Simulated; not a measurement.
# F6MoNa, r2SCAN: a self-consistent calculation at fixed positions

Program: an electronic-structure code (development build), plane waves with its own PAW datasets. The cell is strained, with displaced atoms. It was generated, and needn't be a real material.

## Input

Lengths are in Å, energies in eV and positions fractional. Keys for the starting density, mixing and convergence are left out.

```yaml
crystal:
  lattice:
    - [-0.010089, 4.062835, 4.039089]
    - [4.158599, -0.039597, 4.068596]
    - [4.183705, 4.117448, -0.064703]
  atoms:
    - { symbol: F, position: [0.789373, 0.189915, 0.24238] }
    - { symbol: F, position: [0.183157, 0.785177, 0.245773] }
    - { symbol: F, position: [0.22544, 0.795033, 0.780936] }
    - { symbol: F, position: [0.78599, 0.204715, 0.776236] }
    - { symbol: F, position: [0.249091, 0.212376, 0.800208] }
    - { symbol: F, position: [0.81063, 0.735266, 0.216689] }
    - { symbol: Mo, position: [0.967444, 0.001233, 0.039452] }
    - { symbol: Na, position: [0.503546, 0.47463, 0.542926] }
kpoints:
  mp_grid: { grid: [4, 4, 4], shift: [0.0, 0.0, 0.5] }
magnetization:
  spin_polarized: false
scf:
  occupations: { method: fermi_dirac }
  lower_state_search: "off"
hamiltonian:
  pseudopotentials: { kind: paw }
  xc: r2scan
basis:
  ecutwfc: 500
```

## Result

- Free energy: -11317.7365 eV per cell, -1414.7171 eV per atom (its zero depends on the PAW datasets)
- Energy extrapolated to zero smearing: -11317.6320 eV per cell
- Valence electrons: 65
- k-points at the start of the run: 32
- Spin: not polarised

Electrons near each atom are the smooth valence density's integral over a sphere (radii in Å: F 0.96, Mo 1.40, Na 1.40). The spheres may overlap, only waves up to 11 Å⁻¹ are summed, and the values aren't ionic charges.

| Atom | Electrons |
|---|---|
| F 1 | 6.95 |
| F 2 | 6.87 |
| F 3 | 6.76 |
| F 4 | 6.80 |
| F 5 | 6.74 |
| F 6 | 6.84 |
| Mo 7 | 15.01 |
| Na 8 | 8.41 |

Long-wave Fourier components of the smooth valence density, as the integral over the cell of the density times exp(-iG·r), in electrons:

| h k l | d, Å | Re | Im |
|---|---|---|---|
| 0 0 1 | 4.817 | 8.77 | -0.54 |
| 0 1 0 | 4.779 | 11.0 | -0.81 |
| 1 0 0 | 4.732 | 11.4 | 1.81 |
| 1 1 1 | 4.717 | 7.94 | 0.48 |
| 0 1 1 | 4.176 | 30.0 | -2.00 |
| 1 0 1 | 4.109 | 29.5 | -7.30 |
| 1 1 0 | 4.085 | 29.0 | 4.70 |
| 1 1 2 | 2.934 | 3.01 | -4.56 |
| 1 0 -1 | 2.933 | 3.40 | 7.62 |
| 0 1 -1 | 2.931 | 3.41 | 2.52 |
| 1 -1 0 | 2.924 | 5.35 | -3.09 |
| 1 2 1 | 2.908 | 4.78 | 0.03 |
| 2 1 1 | 2.864 | 4.57 | 0.08 |
| 0 1 2 | 2.523 | -1.90 | 0.04 |

This state isn't known to be the ground state.
